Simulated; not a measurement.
# Se8Cd8, r2SCAN: a self-consistent calculation at fixed positions

Program: an electronic-structure code (development build), plane waves with its own PAW datasets. The cell is a slab in vacuum. It was generated, and needn't be a real material.

## Input

Lengths are in Å, energies in eV and positions fractional. Keys for the starting density, mixing and convergence are left out.

```yaml
crystal:
  lattice:
    - [4.103744, 0.0, 0.0]
    - [1.981928, 3.62205, 0.0]
    - [0.0, 0.0, 43.19141037]
  atoms:
    - { symbol: Se, position: [0.610501, 0.574757, 0.19679839] }
    - { symbol: Se, position: [0.989244, 0.951022, 0.27329716] }
    - { symbol: Se, position: [0.358557, 0.319877, 0.3546279] }
    - { symbol: Se, position: [0.718473, 0.710901, 0.43963584] }
    - { symbol: Se, position: [0.073091, 0.084484, 0.5195203] }
    - { symbol: Se, position: [0.406829, 0.47568, 0.59963606] }
    - { symbol: Se, position: [0.820833, 0.826549, 0.68089697] }
    - { symbol: Se, position: [0.222589, 0.202249, 0.76330826] }
    - { symbol: Cd, position: [0.308596, 0.251012, 0.23533014] }
    - { symbol: Cd, position: [0.623461, 0.648348, 0.3150444] }
    - { symbol: Cd, position: [0.031155, 0.021667, 0.39751417] }
    - { symbol: Cd, position: [0.418646, 0.408093, 0.47942445] }
    - { symbol: Cd, position: [0.785766, 0.777666, 0.55905318] }
    - { symbol: Cd, position: [0.16275, 0.161393, 0.63800284] }
    - { symbol: Cd, position: [0.519621, 0.520178, 0.72244782] }
    - { symbol: Cd, position: [0.91048, 0.875105, 0.80320161] }
kpoints:
  mp_grid: { grid: [5, 5, 1], shift: [0.0, 0.0, 0.0] }
magnetization:
  spin_polarized: false
scf:
  occupations: { method: fermi_dirac }
  lower_state_search: "off"
hamiltonian:
  pseudopotentials: { kind: paw }
  xc: r2scan
efield:
  axis: 3
  dipole_correction: true
basis:
  ecutwfc: 500
```

## Result

- Free energy: -109976.9032 eV per cell, -6873.5565 eV per atom (its zero depends on the PAW datasets)
- Energy extrapolated to zero smearing: -109976.8026 eV per cell
- Valence electrons: 288
- k-points at the start of the run: 13
- Spin: not polarised

Electrons near each atom are the smooth valence density's integral over a sphere (radii in Å: Se 1.40, Cd 1.40). The spheres may overlap, only waves up to 11 Å⁻¹ are summed, and the values aren't ionic charges.

| Atom | Electrons |
|---|---|
| Se 1 | 14.72 |
| Se 2 | 14.98 |
| Se 3 | 14.98 |
| Se 4 | 14.99 |
| Se 5 | 15.01 |
| Se 6 | 15.04 |
| Se 7 | 14.95 |
| Se 8 | 14.95 |
| Cd 9 | 18.53 |
| Cd 10 | 18.49 |
| Cd 11 | 18.44 |
| Cd 12 | 18.48 |
| Cd 13 | 18.49 |
| Cd 14 | 18.52 |
| Cd 15 | 18.50 |
| Cd 16 | 18.51 |

Long-wave Fourier components of the smooth valence density, as its integral over the cell times exp(-iG·r), in electrons:

| h k l | d, Å | Re | Im |
|---|---|---|---|
| 0 0 1 | 43.191 | -126 | 0.51 |
| 0 0 2 | 21.596 | -56.8 | 0.10 |
| 0 0 3 | 14.397 | 5.87 | 3.30 |
| 0 0 4 | 10.798 | 37.0 | -3.79 |
| 0 0 5 | 8.638 | 20.3 | -2.17 |
| 0 0 6 | 7.199 | -10.2 | 2.03 |
| 0 0 7 | 6.170 | -22.4 | 0.91 |
| 0 0 8 | 5.399 | -7.78 | 4.07 |
| 0 0 9 | 4.799 | 9.05 | -2.51 |
| 0 0 10 | 4.319 | 15.0 | -8.04 |
| 0 0 11 | 3.926 | 5.54 | 0.64 |
| 0 1 0 | 3.622 | -0.13 | 2.46 |
| 0 1 1 | 3.609 | -4.98 | 10.5 |
| 0 1 -1 | 3.609 | 6.13 | -9.82 |

This state isn't known to be the ground state.
